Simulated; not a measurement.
# Hf2Ge2Te8, a composed functional: a self-consistent calculation at fixed positions

Program: an electronic-structure code (development build), plane waves with its own PAW datasets. The cell is strained, with displaced atoms. It was generated, and needn't be a real material.

## Input

Lengths are in Å, energies in eV and positions fractional. Keys for the starting density, mixing and convergence are left out.

```yaml
crystal:
  lattice:
    - [3.967152, 0.053993, 0.020572]
    - [1.875353, -7.721201, 0.021763]
    - [-0.056726, 0.015789, -11.60071]
  atoms:
    - { symbol: Hf, position: [0.652615, 0.698743, 0.788648] }
    - { symbol: Hf, position: [0.368734, 0.305328, 0.278714] }
    - { symbol: Ge, position: [0.212922, 0.548917, 0.46268] }
    - { symbol: Ge, position: [0.79776, 0.439891, 0.959944] }
    - { symbol: Te, position: [0.011717, 0.976061, 0.745242] }
    - { symbol: Te, position: [0.958683, 0.031147, 0.252792] }
    - { symbol: Te, position: [0.140293, 0.80537, 0.960904] }
    - { symbol: Te, position: [0.889867, 0.194677, 0.477177] }
    - { symbol: Te, position: [0.297625, 0.437683, 0.686984] }
    - { symbol: Te, position: [0.746289, 0.556841, 0.189806] }
    - { symbol: Te, position: [0.409112, 0.237544, 0.997944] }
    - { symbol: Te, position: [0.636342, 0.762407, 0.494014] }
kpoints:
  mp_grid: { grid: [5, 3, 2], shift: [0.0, 0.5, 0.5] }
magnetization:
  spin_polarized: false
scf:
  occupations: { method: methfessel_paxton, width: 0.069 }
  lower_state_search: "off"
hamiltonian:
  pseudopotentials: { kind: paw }
  xc: { exchange: r2scan, correlation: pbe }
basis:
  ecutwfc: 500
```

## Result

- Free energy: -96027.2405 eV per cell, -8002.2700 eV per atom (its zero depends on the PAW datasets)
- Energy extrapolated to zero smearing: -96027.2405 eV per cell
- Valence electrons: 208
- k-points at the start of the run: 15
- Spin: not polarised

Electrons near each atom are the smooth valence density's integral over a sphere (radii in Å: Hf 1.40, Ge 1.40, Te 1.40). The spheres may overlap, only waves up to 11 Å⁻¹ are summed, and the values aren't ionic charges.

| Atom | Electrons |
|---|---|
| Hf 1 | 23.75 |
| Hf 2 | 23.75 |
| Ge 3 | 12.89 |
| Ge 4 | 12.92 |
| Te 5 | 14.08 |
| Te 6 | 14.10 |
| Te 7 | 14.11 |
| Te 8 | 14.02 |
| Te 9 | 14.14 |
| Te 10 | 14.16 |
| Te 11 | 14.21 |
| Te 12 | 14.18 |

Long-wave Fourier components of the smooth valence density, as the integral over the cell of the density times exp(-iG·r), in electrons:

| h k l | d, Å | Re | Im |
|---|---|---|---|
| 0 0 1 | 11.600 | 0.18 | 0.94 |
| 0 1 0 | 7.746 | -26.7 | -1.74 |
| 0 1 -1 | 6.451 | 40.1 | 1.40 |
| 0 1 1 | 6.433 | -41.3 | 4.06 |
| 0 0 2 | 5.800 | -14.3 | 22.6 |
| 0 1 -2 | 4.650 | 0.26 | -3.22 |
| 0 1 2 | 4.636 | -9.57 | 3.34 |
| 0 2 0 | 3.873 | -16.2 | 1.60 |
| 1 0 0 | 3.868 | -1.96 | 4.98 |
| 0 0 3 | 3.867 | -3.43 | 5.25 |
| 1 1 0 | 3.817 | 2.56 | 4.17 |
| 1 0 -1 | 3.679 | 4.86 | 4.61 |
| 0 2 -1 | 3.677 | 1.21 | 13.8 |
| 0 2 1 | 3.670 | -5.74 | 11.3 |

This state isn't known to be the ground state.
